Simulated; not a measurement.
# Rb2O6Pt, r2SCAN: a self-consistent calculation at fixed positions

Program: an electronic-structure code (development build), plane waves with its own PAW datasets. The cell is a known structure type with other elements put in, at an estimated volume, with no exact symmetry. It was generated, and needn't be a real material.

## Input

Lengths are in Å, energies in eV and positions fractional. Keys for the starting density, mixing and convergence are left out.

```yaml
crystal:
  lattice:
    - [-0.25416965, 4.22056616, 4.0505752]
    - [4.09624248, -0.22847596, 4.02488252]
    - [4.19732839, 4.29595939, -0.32956187]
  atoms:
    - { symbol: Rb, position: [0.248097, 0.342864, 0.235479] }
    - { symbol: Rb, position: [0.755293, 0.769086, 0.729018] }
    - { symbol: O, position: [0.232091, 0.269161, 0.761598] }
    - { symbol: O, position: [0.744339, 0.776988, 0.255989] }
    - { symbol: O, position: [0.812746, 0.27766, 0.196289] }
    - { symbol: O, position: [0.217126, 0.717432, 0.801429] }
    - { symbol: O, position: [0.271682, 0.713924, 0.23163] }
    - { symbol: O, position: [0.787155, 0.244911, 0.782279] }
    - { symbol: Pt, position: [0.995837, 0.028211, 0.959557] }
kpoints:
  mp_grid: { grid: [4, 4, 4], shift: [0.0, 0.5, 0.5] }
magnetization:
  spin_polarized: false
scf:
  occupations: { method: fermi_dirac }
  lower_state_search: "off"
hamiltonian:
  pseudopotentials: { kind: paw }
  xc: r2scan
basis:
  ecutwfc: 500
```

## Result

- Free energy: -22487.1639 eV per cell, -2498.5738 eV per atom (its zero depends on the PAW datasets)
- Energy extrapolated to zero smearing: -22486.9514 eV per cell
- Valence electrons: 72
- k-points at the start of the run: 32
- Spin: not polarised

Electrons near each atom are the smooth valence density's integral over a sphere (radii in Å: Rb 1.40, O 0.95, Pt 1.40). The spheres may overlap, only waves up to 11 Å⁻¹ are summed, and the values aren't ionic charges.

| Atom | Electrons |
|---|---|
| Rb 1 | 7.57 |
| Rb 2 | 7.48 |
| O 3 | 5.41 |
| O 4 | 5.33 |
| O 5 | 5.37 |
| O 6 | 5.40 |
| O 7 | 5.34 |
| O 8 | 5.70 |
| Pt 9 | 17.47 |

Long-wave Fourier components of the smooth valence density, as its integral over the cell times exp(-iG·r), in electrons:

| h k l | d, Å | Re | Im |
|---|---|---|---|
| 0 0 1 | 5.138 | 19.2 | 3.47 |
| 1 0 0 | 5.017 | 18.7 | -0.02 |
| 0 1 0 | 4.967 | 8.43 | -1.64 |
| 1 1 1 | 4.628 | 18.4 | 0.41 |
| 1 0 1 | 4.362 | 12.1 | 4.12 |
| 0 1 1 | 4.260 | 12.1 | 2.30 |
| 1 1 0 | 4.183 | 11.4 | 1.49 |
| 0 1 -1 | 3.136 | 7.63 | -9.11 |
| 1 0 -1 | 3.121 | 12.0 | -5.19 |
| 1 -1 0 | 3.110 | 9.92 | 10.7 |
| 1 1 2 | 2.989 | 9.95 | 2.69 |
| 2 1 1 | 2.914 | 8.99 | 0.76 |
| 1 2 1 | 2.865 | 7.57 | -1.72 |
| 1 -1 1 | 2.677 | 7.42 | 5.40 |

This state isn't known to be the ground state.
